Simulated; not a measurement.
# Cl2Au2Bi2, a composed functional: a self-consistent calculation at fixed positions

Program: an electronic-structure code (development build), plane waves with its own PAW datasets. The cell is a known structure type with other elements put in, at an estimated volume. It was generated, and needn't be a real material.

## Input

Lengths are in Å, energies in eV and positions fractional. Keys for the starting density, mixing and convergence are left out.

```yaml
crystal:
  lattice:
    - [4.383282, 0.0, 0.0]
    - [0.0, 4.383282, 0.0]
    - [0.0, 0.0, 7.429663]
  atoms:
    - { symbol: Cl, position: [0.0, 0.5, 0.635] }
    - { symbol: Cl, position: [0.5, 0.0, 0.365] }
    - { symbol: Au, position: [0.0, 0.0, 0.0] }
    - { symbol: Au, position: [0.5, 0.5, 0.0] }
    - { symbol: Bi, position: [0.0, 0.5, 0.18] }
    - { symbol: Bi, position: [0.5, 0.0, 0.82] }
kpoints:
  mp_grid: { grid: [3, 3, 1], shift: [0, 0, 0] }
magnetization:
  spin_polarized: false
scf:
  occupations: { method: fermi_dirac }
hamiltonian:
  pseudopotentials: { kind: paw }
  xc: { preset: r2scan0, exx: 0.34 }
basis:
  ecutwfc: 500
```

## Result

The hybrid ran on the mesh above. Its free energy and density were then corrected to a 4×4×3 mesh, by adding the change that an r2SCAN run showed between the two meshes.

- Free energy: -53299.3326 eV per cell, -8883.2221 eV per atom (its zero depends on the PAW datasets)
- Valence electrons: 82
- k-points at the start of the run: 3
- Spin: not polarised

Electrons near each atom are the smooth valence density's integral over a sphere (radii in Å: Cl 1.28, Au 1.40, Bi 1.40). The spheres may overlap, only waves up to 11 Å⁻¹ are summed, and the values aren't ionic charges.

| Atom | Electrons |
|---|---|
| Cl 1 | 6.17 |
| Cl 2 | 6.17 |
| Au 3 | 18.30 |
| Au 4 | 18.30 |
| Bi 5 | 12.99 |
| Bi 6 | 12.99 |

Long-wave Fourier components of the smooth valence density, as its integral over the cell times exp(-iG·r), in electrons:

| h k l | d, Å | Re | Im |
|---|---|---|---|
| 0 0 1 | 7.430 | 37.5 | 0.00 |
| 0 1 1 | 3.775 | 0.00 | 10.4 |
| 0 1 -1 | 3.775 | 0.00 | -10.4 |
| 1 0 1 | 3.775 | 0.00 | -10.4 |
| 1 0 -1 | 3.775 | 0.00 | 10.4 |
| 0 0 2 | 3.715 | 14.4 | 0.00 |
| 1 1 0 | 3.099 | 0.49 | 0.00 |
| 1 -1 0 | 3.099 | 0.49 | 0.00 |
| 1 1 1 | 2.861 | 20.4 | 0.00 |
| 1 1 -1 | 2.861 | 20.4 | 0.00 |
| 1 -1 1 | 2.861 | 20.4 | 0.00 |
| 1 -1 -1 | 2.861 | 20.4 | 0.00 |
| 0 1 2 | 2.834 | 0.00 | 17.9 |
| 0 1 -2 | 2.834 | 0.00 | -17.9 |

This state isn't known to be the ground state.
